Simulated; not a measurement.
# Au4Ga4, revPBE: a self-consistent calculation at fixed positions

Program: an electronic-structure code (development build), plane waves with its own PAW datasets. The cell is a slab in vacuum. It was generated, and needn't be a real material.

## Input

Lengths are in Å, energies in eV and positions fractional. Keys for the starting density, mixing and convergence are left out.

```yaml
crystal:
  lattice:
    - [6.340702, 0.0, 0.0]
    - [0.080989, -13.330572, 0.0]
    - [0.0, 0.0, 10.389315]
  atoms:
    - { symbol: Au, position: [0.006847, 0.800572, 0.148496] }
    - { symbol: Au, position: [0.991267, 0.602651, 0.042708] }
    - { symbol: Au, position: [0.491186, 0.532671, 0.065597] }
    - { symbol: Au, position: [0.497496, 0.866064, 0.124746] }
    - { symbol: Ga, position: [0.195574, 0.993611, 0.076526] }
    - { symbol: Ga, position: [0.817718, 0.418346, 0.116875] }
    - { symbol: Ga, position: [0.295683, 0.727032, 0.006751] }
    - { symbol: Ga, position: [0.683827, 0.143945, 0.037372] }
kpoints:
  mp_grid: { grid: [3, 2, 1], shift: [0.5, 0.0, 0.0] }
magnetization:
  spin_polarized: false
scf:
  occupations: { method: fermi_dirac }
  lower_state_search: "off"
hamiltonian:
  pseudopotentials: { kind: paw }
  xc: revpbe
basis:
  ecutwfc: 420
```

## Result

- Free energy: -67780.9401 eV per cell, -8472.6175 eV per atom (its zero depends on the PAW datasets)
- Energy extrapolated to zero smearing: -67780.9028 eV per cell
- Valence electrons: 128
- k-points at the start of the run: 4
- Spin: not polarised

Electrons near each atom are the smooth valence density's integral over a sphere (radii in Å: Au 1.40, Ga 1.40). The spheres may overlap, only waves up to 11 Å⁻¹ are summed, and the values aren't ionic charges.

| Atom | Electrons |
|---|---|
| Au 1 | 17.72 |
| Au 2 | 17.71 |
| Au 3 | 17.69 |
| Au 4 | 17.74 |
| Ga 5 | 11.62 |
| Ga 6 | 11.62 |
| Ga 7 | 11.87 |
| Ga 8 | 11.41 |

Long-wave Fourier components of the smooth valence density, as its integral over the cell times exp(-iG·r), in electrons:

| h k l | d, Å | Re | Im |
|---|---|---|---|
| 0 1 0 | 13.331 | -7.35 | 43.4 |
| 0 0 1 | 10.389 | 103 | -57.2 |
| 0 1 1 | 8.194 | 12.1 | 29.5 |
| 0 1 -1 | 8.194 | -31.2 | 34.1 |
| 0 2 0 | 6.665 | 8.67 | 0.30 |
| 1 0 0 | 6.341 | 0.70 | -2.08 |
| 1 1 0 | 5.739 | 19.5 | -3.93 |
| 1 -1 0 | 5.712 | -30.4 | -20.1 |
| 0 2 1 | 5.610 | 26.9 | -13.1 |
| 0 2 -1 | 5.610 | -6.79 | -6.22 |
| 1 0 1 | 5.412 | 1.10 | -6.30 |
| 1 0 -1 | 5.412 | -4.81 | -0.16 |
| 0 0 2 | 5.195 | 48.8 | -77.7 |
| 1 1 1 | 5.024 | 12.9 | -7.07 |

This state isn't known to be the ground state.
